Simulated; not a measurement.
# Ni2ScSn, HSE06: a self-consistent calculation at fixed positions

Program: an electronic-structure code (development build), plane waves with its own PAW datasets. The cell is a known structure type with other elements put in, at an estimated volume. It was generated, and needn't be a real material.

## Input

Lengths are in Å, energies in eV and positions fractional. Keys for the starting density, mixing and convergence are left out.

```yaml
crystal:
  lattice:
    - [0.0, 3.120755, 3.120755]
    - [3.120755, 0.0, 3.120755]
    - [3.120755, 3.120755, 0.0]
  atoms:
    - { symbol: Ni, position: [0.25, 0.25, 0.25] }
    - { symbol: Ni, position: [0.75, 0.75, 0.75] }
    - { symbol: Sc, position: [0.5, 0.5, 0.5] }
    - { symbol: Sn, position: [0.0, 0.0, 0.0] }
kpoints:
  mp_grid: { grid: [3, 3, 3], shift: [0, 0, 0] }
magnetization:
  spin_polarized: false
scf:
  occupations: { method: fermi_dirac }
hamiltonian:
  pseudopotentials: { kind: paw }
  xc: hse06
basis:
  ecutwfc: 420
```

## Result

The hybrid ran on the mesh above. Its free energy and density were then corrected to a 5×5×5 mesh, by adding the change that a PBE run showed between the two meshes.

- Free energy: -19842.1075 eV per cell, -4960.5269 eV per atom (its zero depends on the PAW datasets)
- Valence electrons: 61
- k-points at the start of the run: 4
- Spin: not polarised

Electrons near each atom are the smooth valence density's integral over a sphere (radii in Å: Ni 1.38, Sc 1.40, Sn 1.40). The spheres may overlap, only waves up to 11 Å⁻¹ are summed, and the values aren't ionic charges.

| Atom | Electrons |
|---|---|
| Ni 1 | 17.80 |
| Ni 2 | 17.80 |
| Sc 3 | 9.54 |
| Sn 4 | 12.37 |

Long-wave Fourier components of the smooth valence density, as its integral over the cell times exp(-iG·r), in electrons:

| h k l | d, Å | Re | Im |
|---|---|---|---|
| 0 0 1 | 3.603 | 2.18 | 0.00 |
| 0 1 0 | 3.603 | 2.18 | 0.00 |
| 1 0 0 | 3.603 | 2.18 | 0.00 |
| 1 1 1 | 3.603 | 2.18 | 0.00 |
| 0 1 1 | 3.121 | -13.0 | 0.00 |
| 1 0 1 | 3.121 | -13.0 | 0.00 |
| 1 1 0 | 3.121 | -13.0 | 0.00 |
| 1 2 1 | 2.207 | 33.2 | 0.00 |
| 2 1 1 | 2.207 | 33.2 | 0.00 |
| 0 1 -1 | 2.207 | 33.2 | 0.00 |
| 1 0 -1 | 2.207 | 33.2 | 0.00 |
| 1 1 2 | 2.207 | 33.2 | 0.00 |
| 1 -1 0 | 2.207 | 33.2 | 0.00 |
| 0 1 2 | 1.882 | 1.09 | 0.00 |

This state isn't known to be the ground state.
